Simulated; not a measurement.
# Si2ThMn2, a composed functional: a self-consistent calculation at fixed positions

Program: an electronic-structure code (development build), plane waves with its own PAW datasets. The cell is disordered. It was generated, and needn't be a real material.

## Input

Lengths are in Å, energies in eV and positions fractional. Keys for the starting density, mixing and convergence are left out.

```yaml
crystal:
  lattice:
    - [5.204607, -0.006497, -0.043847]
    - [0.037406, 4.393855, -0.330196]
    - [0.207361, -0.38864, 3.934661]
  atoms:
    - { symbol: Si, position: [0.322714, 0.578684, 0.688758] }
    - { symbol: Si, position: [0.549997, 0.525587, 0.196615] }
    - { symbol: Th, position: [0.141312, 0.139527, 0.057512] }
    - { symbol: Mn, position: [0.910053, 0.735837, 0.488765] }
    - { symbol: Mn, position: [0.702541, 0.265063, 0.649183] }
kpoints:
  mp_grid: { grid: [4, 4, 5], shift: [0.0, 0.0, 0.5] }
magnetization:
  spin_polarized: false
scf:
  occupations: { method: fermi_dirac, width: 0.0931 }
  lower_state_search: "off"
hamiltonian:
  pseudopotentials: { kind: paw }
  xc: { exchange: { b88: 0.65, rpw86: 0.35 }, correlation: lda }
basis:
  ecutwfc: 420
```

## Result

- Free energy: -22592.5614 eV per cell, -4518.5123 eV per atom (its zero depends on the PAW datasets)
- Energy extrapolated to zero smearing: -22592.4561 eV per cell
- Valence electrons: 50
- k-points at the start of the run: 42
- Spin: not polarised

Electrons near each atom are the smooth valence density's integral over a sphere (radii in Å: Si 1.40, Th 1.40, Mn 1.40). The spheres may overlap, only waves up to 11 Å⁻¹ are summed, and the values aren't ionic charges.

| Atom | Electrons |
|---|---|
| Si 1 | 3.94 |
| Si 2 | 3.91 |
| Th 3 | 8.78 |
| Mn 4 | 14.73 |
| Mn 5 | 14.77 |

Long-wave Fourier components of the smooth valence density, as its integral over the cell times exp(-iG·r), in electrons:

| h k l | d, Å | Re | Im |
|---|---|---|---|
| 1 0 0 | 5.199 | 8.60 | 11.8 |
| 0 1 0 | 4.340 | -2.18 | -3.80 |
| 0 0 1 | 3.896 | -13.6 | 6.72 |
| 1 1 0 | 3.358 | 5.82 | 6.73 |
| 1 -1 0 | 3.306 | 0.92 | -12.9 |
| 1 0 1 | 3.189 | -12.5 | -18.0 |
| 0 1 -1 | 3.185 | -3.75 | -6.12 |
| 1 0 -1 | 3.051 | 2.51 | -10.6 |
| 1 -1 1 | 2.748 | 5.64 | 0.90 |
| 1 1 -1 | 2.685 | 2.50 | -20.1 |
| 0 1 1 | 2.679 | 10.6 | -7.41 |
| 2 0 0 | 2.599 | -4.30 | 0.72 |
| 1 1 1 | 2.422 | -2.38 | -2.72 |
| 1 -1 -1 | 2.342 | 1.03 | 17.4 |

This state isn't known to be the ground state.
